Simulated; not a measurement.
# S2TlCo2, PBE with spin-orbit coupling: a self-consistent calculation at fixed positions

Program: an electronic-structure code (development build), plane waves with its own PAW datasets. The cell matches entry 1524706 of the Crystallography Open Database, at 0.991 times its volume per atom.

## Input

Lengths are in Å, energies in eV and positions fractional. Keys for the starting density, mixing and convergence are left out.

```yaml
crystal:
  lattice:
    - [0.0, 3.729213, 0.0]
    - [3.729213, 0.0, 0.0]
    - [1.864607, 1.864607, -6.45759]
  atoms:
    - { symbol: S, position: [0.3474, 0.3474, 0.3052] }
    - { symbol: S, position: [0.6526, 0.6526, 0.6948] }
    - { symbol: Tl, position: [0.0, 0.0, 0.0] }
    - { symbol: Co, position: [0.75, 0.25, 0.5] }
    - { symbol: Co, position: [0.25, 0.75, 0.5] }
kpoints:
  mp_grid: { grid: [5, 5, 3], shift: [0.5, 0.5, 0.5] }
magnetization:
  noncollinear: true
  spin_orbit: true
scf:
  occupations: { method: fermi_dirac, width: 0.0219 }
hamiltonian:
  pseudopotentials: { kind: paw_fr }
  xc: pbe
basis:
  ecutwfc: 420
```

## Result

- Free energy: -23538.3089 eV per cell, -4707.6618 eV per atom (its zero depends on the PAW datasets)
- Energy extrapolated to zero smearing: -23538.3024 eV per cell
- Valence electrons: 59
- k-points at the start of the run: 24
- Spin: spinor wavefunctions, with every site's spin moment under 0.01 μB

Electrons near each atom are the smooth valence density's integral over a sphere (radii in Å: S 1.32, Tl 1.40, Co 1.39). The spheres may overlap, only waves up to 11 Å⁻¹ are summed, and the values aren't ionic charges.

| Atom | Electrons |
|---|---|
| S 1 | 5.53 |
| S 2 | 5.53 |
| Tl 3 | 11.24 |
| Co 4 | 17.13 |
| Co 5 | 17.13 |

Long-wave Fourier components of the smooth valence density, as its integral over the cell times exp(-iG·r), in electrons:

| h k l | d, Å | Re | Im |
|---|---|---|---|
| 0 0 1 | 6.458 | -23.9 | 0.00 |
| 0 1 0 | 3.583 | 4.29 | 0.00 |
| 1 0 0 | 3.583 | 4.29 | 0.00 |
| 0 1 1 | 3.583 | 4.29 | 0.00 |
| 1 0 1 | 3.583 | 4.29 | 0.00 |
| 0 0 2 | 3.229 | 29.0 | 0.00 |
| 0 1 2 | 2.819 | 10.8 | 0.00 |
| 0 1 -1 | 2.819 | 10.8 | 0.00 |
| 1 0 2 | 2.819 | 10.8 | 0.00 |
| 1 0 -1 | 2.819 | 10.8 | 0.00 |
| 1 1 1 | 2.637 | -13.5 | 0.00 |
| 1 -1 0 | 2.637 | -13.5 | 0.00 |
| 1 1 0 | 2.441 | 26.6 | 0.00 |
| 1 1 2 | 2.441 | 26.6 | 0.00 |

A later search on this cell and these settings reached a state 32 meV per atom lower, so the state above isn't the ground state.
